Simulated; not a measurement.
# Ni4Se8, PBE: a self-consistent calculation at fixed positions

Program: an electronic-structure code (development build), plane waves with its own PAW datasets. The cell is a known structure type with other elements put in, then strained and with its atoms displaced. It was generated, and needn't be a real material.

## Input

Lengths are in Å, energies in eV and positions fractional. Keys for the starting density, mixing and convergence are left out.

```yaml
crystal:
  lattice:
    - [5.958729, -0.1117, 0.076173]
    - [-0.1117, 5.907164, -0.037187]
    - [0.076173, -0.037187, 5.81163]
  atoms:
    - { symbol: Ni, position: [0.974808, 0.986205, 0.00329] }
    - { symbol: Ni, position: [0.495543, 0.05452, 0.451329] }
    - { symbol: Ni, position: [0.518839, 0.525415, 0.951863] }
    - { symbol: Ni, position: [0.989539, 0.527896, 0.469296] }
    - { symbol: Se, position: [0.384892, 0.357968, 0.386884] }
    - { symbol: Se, position: [0.104782, 0.594442, 0.91919] }
    - { symbol: Se, position: [0.869662, 0.100935, 0.603961] }
    - { symbol: Se, position: [0.597514, 0.862596, 0.122088] }
    - { symbol: Se, position: [0.621724, 0.625783, 0.651883] }
    - { symbol: Se, position: [0.85917, 0.359141, 0.055144] }
    - { symbol: Se, position: [0.107436, 0.890715, 0.400169] }
    - { symbol: Se, position: [0.370061, 0.136854, 0.841456] }
kpoints:
  mp_grid: { grid: [3, 3, 3], shift: [0.0, 0.0, 0.5] }
magnetization:
  spin_polarized: false
scf:
  occupations: { method: fermi_dirac }
  lower_state_search: "off"
hamiltonian:
  pseudopotentials: { kind: paw }
  xc: pbe
basis:
  ecutwfc: 420
```

## Result

- Free energy: -67109.7857 eV per cell, -5592.4821 eV per atom (its zero depends on the PAW datasets)
- Energy extrapolated to zero smearing: -67109.6449 eV per cell
- Valence electrons: 200
- k-points at the start of the run: 14
- Spin: not polarised

Electrons near each atom are the smooth valence density's integral over a sphere (radii in Å: Ni 1.38, Se 1.40). The spheres may overlap, only waves up to 11 Å⁻¹ are summed, and the values aren't ionic charges.

| Atom | Electrons |
|---|---|
| Ni 1 | 17.71 |
| Ni 2 | 18.35 |
| Ni 3 | 18.49 |
| Ni 4 | 17.56 |
| Se 5 | 15.38 |
| Se 6 | 15.29 |
| Se 7 | 15.17 |
| Se 8 | 15.13 |
| Se 9 | 15.52 |
| Se 10 | 15.36 |
| Se 11 | 15.28 |
| Se 12 | 14.95 |

Long-wave Fourier components of the smooth valence density, as its integral over the cell times exp(-iG·r), in electrons:

| h k l | d, Å | Re | Im |
|---|---|---|---|
| 1 0 0 | 5.954 | -1.38 | 7.26 |
| 0 1 0 | 5.904 | 0.67 | -1.99 |
| 0 0 1 | 5.810 | 2.25 | 3.19 |
| 1 -1 0 | 4.273 | 5.65 | -8.37 |
| 1 0 1 | 4.212 | -1.48 | 3.71 |
| 0 1 -1 | 4.166 | -11.1 | 15.5 |
| 0 1 1 | 4.116 | -7.56 | -2.73 |
| 1 1 0 | 4.116 | -1.92 | 5.44 |
| 1 0 -1 | 4.106 | 5.35 | 9.50 |
| 1 -1 1 | 3.487 | 14.6 | 26.5 |
| 1 -1 -1 | 3.399 | 15.0 | 1.82 |
| 1 1 1 | 3.373 | 27.5 | -6.03 |
| 1 1 -1 | 3.344 | 13.4 | -19.5 |
| 2 0 0 | 2.977 | 60.0 | 4.46 |

This state isn't known to be the ground state.
